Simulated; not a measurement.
# Be2Er2Zn2F6, PBE: a self-consistent calculation at fixed positions

Program: an electronic-structure code (development build), plane waves with its own PAW datasets. The cell is a known structure type with other elements put in, then strained and with its atoms displaced. It was generated, and needn't be a real material.

## Input

Lengths are in Å, energies in eV and positions fractional. Keys for the starting density, mixing and convergence are left out.

```yaml
crystal:
  lattice:
    - [3.356594, 0.046105, -0.063108]
    - [1.589976, -5.920618, -0.066828]
    - [0.166931, -0.048707, -8.55397]
  atoms:
    - { symbol: Be, position: [0.733544, 0.507767, 0.74945] }
    - { symbol: Be, position: [0.247174, 0.491816, 0.250562] }
    - { symbol: Er, position: [0.018118, 0.989074, 0.998039] }
    - { symbol: Er, position: [0.990181, 0.003039, 0.494347] }
    - { symbol: Zn, position: [0.459181, 0.079202, 0.751139] }
    - { symbol: Zn, position: [0.523213, 0.919919, 0.248424] }
    - { symbol: F, position: [0.389934, 0.239873, 0.949513] }
    - { symbol: F, position: [0.625417, 0.765933, 0.441188] }
    - { symbol: F, position: [0.607448, 0.751759, 0.056022] }
    - { symbol: F, position: [0.351127, 0.25921, 0.550945] }
    - { symbol: F, position: [0.058198, 0.889535, 0.748464] }
    - { symbol: F, position: [0.94434, 0.113906, 0.244962] }
kpoints:
  mp_grid: { grid: [6, 3, 2], shift: [0.0, 0.5, 0.5] }
magnetization:
  spin_polarized: false
scf:
  occupations: { method: fermi_dirac }
  lower_state_search: "off"
hamiltonian:
  pseudopotentials: { kind: paw }
  xc: pbe
basis:
  ecutwfc: 420
```

## Result

- Free energy: -35842.5322 eV per cell, -2986.8777 eV per atom (its zero depends on the PAW datasets)
- Energy extrapolated to zero smearing: -35841.9833 eV per cell
- Valence electrons: 114
- k-points at the start of the run: 18
- Spin: not polarised

Electrons near each atom are the smooth valence density's integral over a sphere (radii in Å: Be 1.31, Er 1.40, Zn 1.40, F 0.96). The spheres may overlap, only waves up to 11 Å⁻¹ are summed, and the values aren't ionic charges.

| Atom | Electrons |
|---|---|
| Be 1 | 1.13 |
| Be 2 | 1.14 |
| Er 3 | 20.40 |
| Er 4 | 20.35 |
| Zn 5 | 11.87 |
| Zn 6 | 12.05 |
| F 7 | 6.74 |
| F 8 | 6.76 |
| F 9 | 6.75 |
| F 10 | 6.72 |
| F 11 | 6.77 |
| F 12 | 6.77 |

Long-wave Fourier components of the smooth valence density, as its integral over the cell times exp(-iG·r), in electrons:

| h k l | d, Å | Re | Im |
|---|---|---|---|
| 0 0 1 | 8.549 | 0.39 | -1.00 |
| 0 1 0 | 5.942 | 65.2 | 0.86 |
| 0 1 1 | 4.908 | 10.4 | 0.97 |
| 0 1 -1 | 4.851 | -9.50 | 2.07 |
| 0 0 2 | 4.274 | 20.2 | 1.24 |
| 0 1 2 | 3.490 | 8.82 | 2.06 |
| 0 1 -2 | 3.450 | 9.10 | -1.69 |
| 1 0 0 | 3.252 | 7.81 | -2.47 |
| 1 1 0 | 3.203 | 8.25 | -1.39 |
| 1 0 1 | 3.075 | 9.97 | -1.79 |
| 1 1 1 | 3.040 | -11.7 | -1.99 |
| 1 0 -1 | 3.006 | -12.7 | -2.31 |
| 0 2 0 | 2.971 | 19.1 | 2.59 |
| 1 1 -1 | 2.961 | 13.8 | -1.37 |

This state isn't known to be the ground state.
